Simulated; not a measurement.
# Pr4Cu4S7Se, PBE: a self-consistent calculation at fixed positions

Program: an electronic-structure code (development build), plane waves with its own PAW datasets. The cell is a crystal's, with a point defect. It was generated, and needn't be a real material.

## Input

Lengths are in Å, energies in eV and positions fractional. Keys for the starting density, mixing and convergence are left out.

```yaml
crystal:
  lattice:
    - [6.693946, -0.038899, -0.016511]
    - [-0.042859, 7.167949, -0.026109]
    - [-1.075946, -0.018382, 6.534556]
  atoms:
    - { symbol: Pr, position: [0.795796, 0.053386, 0.183673] }
    - { symbol: Pr, position: [0.18845, 0.539546, 0.306566] }
    - { symbol: Pr, position: [0.163783, 0.947928, 0.786993] }
    - { symbol: Pr, position: [0.82158, 0.470792, 0.70956] }
    - { symbol: Cu, position: [0.405118, 0.13435, 0.42571] }
    - { symbol: Cu, position: [0.562155, 0.658415, 0.073407] }
    - { symbol: Cu, position: [0.581535, 0.843679, 0.555014] }
    - { symbol: Cu, position: [0.409339, 0.361178, 0.916907] }
    - { symbol: S, position: [0.422927, 0.624349, 0.735445] }
    - { symbol: S, position: [0.586995, 0.1146, 0.775568] }
    - { symbol: S, position: [0.595436, 0.352365, 0.296842] }
    - { symbol: S, position: [0.421136, 0.89934, 0.229282] }
    - { symbol: Se, position: [0.07115, 0.22171, 0.50908] }
    - { symbol: S, position: [0.914749, 0.73815, 0.999895] }
    - { symbol: S, position: [0.904805, 0.781774, 0.487846] }
    - { symbol: S, position: [0.086138, 0.275709, 0.000671] }
kpoints:
  mp_grid: { grid: [3, 3, 3], shift: [0.0, 0.5, 0.0] }
magnetization:
  spin_polarized: false
scf:
  occupations: { method: fermi_dirac }
  lower_state_search: "off"
hamiltonian:
  pseudopotentials: { kind: paw }
  xc: pbe
basis:
  ecutwfc: 420
```

## Result

- Free energy: -66040.6757 eV per cell, -4127.5422 eV per atom (its zero depends on the PAW datasets)
- Energy extrapolated to zero smearing: -66039.7135 eV per cell
- Valence electrons: 186
- k-points at the start of the run: 14
- Spin: not polarised

Electrons near each atom are the smooth valence density's integral over a sphere (radii in Å: Pr 1.40, Cu 1.40, S 1.32, Se 1.40). The spheres may overlap, only waves up to 11 Å⁻¹ are summed, and the values aren't ionic charges.

| Atom | Electrons |
|---|---|
| Pr 1 | 10.49 |
| Pr 2 | 10.41 |
| Pr 3 | 10.48 |
| Pr 4 | 10.45 |
| Cu 5 | 18.93 |
| Cu 6 | 18.62 |
| Cu 7 | 18.79 |
| Cu 8 | 18.65 |
| S 9 | 5.51 |
| S 10 | 5.41 |
| S 11 | 5.42 |
| S 12 | 5.59 |
| Se 13 | 15.32 |
| S 14 | 5.48 |
| S 15 | 5.50 |
| S 16 | 5.46 |

Long-wave Fourier components of the smooth valence density, as its integral over the cell times exp(-iG·r), in electrons:

| h k l | d, Å | Re | Im |
|---|---|---|---|
| 0 1 0 | 7.167 | 3.68 | -6.87 |
| 1 0 0 | 6.602 | -36.1 | -5.99 |
| 0 0 1 | 6.532 | -10.8 | 0.52 |
| 1 0 -1 | 5.081 | -8.78 | -0.10 |
| 1 -1 0 | 4.887 | 25.0 | 12.6 |
| 0 1 -1 | 4.846 | -28.6 | 12.2 |
| 1 1 0 | 4.825 | -23.3 | -10.0 |
| 0 1 1 | 4.810 | -27.7 | 4.53 |
| 1 0 1 | 4.302 | -7.27 | 7.74 |
| 1 -1 -1 | 4.153 | 9.25 | -8.21 |
| 1 1 -1 | 4.137 | 23.7 | 9.40 |
| 1 -1 1 | 3.710 | 34.6 | 2.35 |
| 1 1 1 | 3.667 | 42.7 | 15.1 |
| 0 2 0 | 3.584 | -13.9 | -3.42 |

This state isn't known to be the ground state.
